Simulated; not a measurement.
# Se7Au2Hg2, a composed functional: a self-consistent calculation at fixed positions

Program: an electronic-structure code (development build), plane waves with its own PAW datasets. The cell is a known structure type with other elements put in, at an estimated volume. It was generated, and needn't be a real material.

## Input

Lengths are in Å, energies in eV and positions fractional. Keys for the starting density, mixing and convergence are left out.

```yaml
crystal:
  lattice:
    - [0.0, 6.160876, 0.0]
    - [5.755403, -3.080438, 0.0]
    - [2.055271, 0.0, -8.348691]
  atoms:
    - { symbol: Se, position: [0.7886, 0.0526, 0.7638] }
    - { symbol: Se, position: [0.736, 0.9474, 0.2362] }
    - { symbol: Se, position: [0.6253, 0.5186, 0.6437] }
    - { symbol: Se, position: [0.1067, 0.4814, 0.3563] }
    - { symbol: Au, position: [0.9208, 0.8262, 0.7056] }
    - { symbol: Au, position: [0.0946, 0.1738, 0.2944] }
    - { symbol: Hg, position: [0.2092, 0.4184, 0.8025] }
    - { symbol: Hg, position: [0.7908, 0.5816, 0.1975] }
    - { symbol: Se, position: [0.1217, 0.7466, 0.8926] }
    - { symbol: Se, position: [0.3751, 0.2534, 0.1074] }
    - { symbol: Se, position: [0.2188, 0.0, 0.5] }
kpoints:
  mp_grid: { grid: [4, 3, 2], shift: [0.5, 0.5, 0.0] }
magnetization:
  spin_polarized: false
scf:
  occupations: { method: fermi_dirac }
  lower_state_search: "off"
hamiltonian:
  pseudopotentials: { kind: paw }
  xc: { exchange: r2scan, correlation: pbe }
basis:
  ecutwfc: 500
```

## Result

- Free energy: -92308.7707 eV per cell, -8391.7064 eV per atom (its zero depends on the PAW datasets)
- Energy extrapolated to zero smearing: -92308.6390 eV per cell
- Valence electrons: 190
- k-points at the start of the run: 12
- Spin: not polarised

Electrons near each atom are the smooth valence density's integral over a sphere (radii in Å: Se 1.40, Au 1.40, Hg 1.40). The spheres may overlap, only waves up to 11 Å⁻¹ are summed, and the values aren't ionic charges.

| Atom | Electrons |
|---|---|
| Se 1 | 15.32 |
| Se 2 | 15.32 |
| Se 3 | 15.29 |
| Se 4 | 15.29 |
| Au 5 | 18.89 |
| Au 6 | 18.88 |
| Hg 7 | 18.53 |
| Hg 8 | 18.53 |
| Se 9 | 15.31 |
| Se 10 | 15.31 |
| Se 11 | 15.45 |

Long-wave Fourier components of the smooth valence density, as its integral over the cell times exp(-iG·r), in electrons:

| h k l | d, Å | Re | Im |
|---|---|---|---|
| 0 0 1 | 8.349 | -5.24 | 0.01 |
| 0 1 0 | 5.588 | -2.81 | 0.00 |
| 1 0 0 | 5.396 | 42.0 | -5.77 |
| 1 -1 0 | 5.396 | 42.0 | -5.77 |
| 0 1 1 | 5.262 | -30.8 | 0.00 |
| 1 0 1 | 4.790 | -6.86 | 1.78 |
| 1 -1 -1 | 4.790 | -6.86 | 1.78 |
| 1 0 -1 | 4.311 | -7.71 | -1.00 |
| 1 -1 1 | 4.311 | -7.72 | -1.00 |
| 0 1 -1 | 4.203 | 12.8 | 0.00 |
| 0 0 2 | 4.174 | -61.5 | 0.00 |
| 0 1 2 | 3.809 | 6.13 | 0.01 |
| 1 -1 -2 | 3.503 | 14.8 | -3.46 |
| 1 0 2 | 3.503 | 14.8 | -3.47 |

This state isn't known to be the ground state.
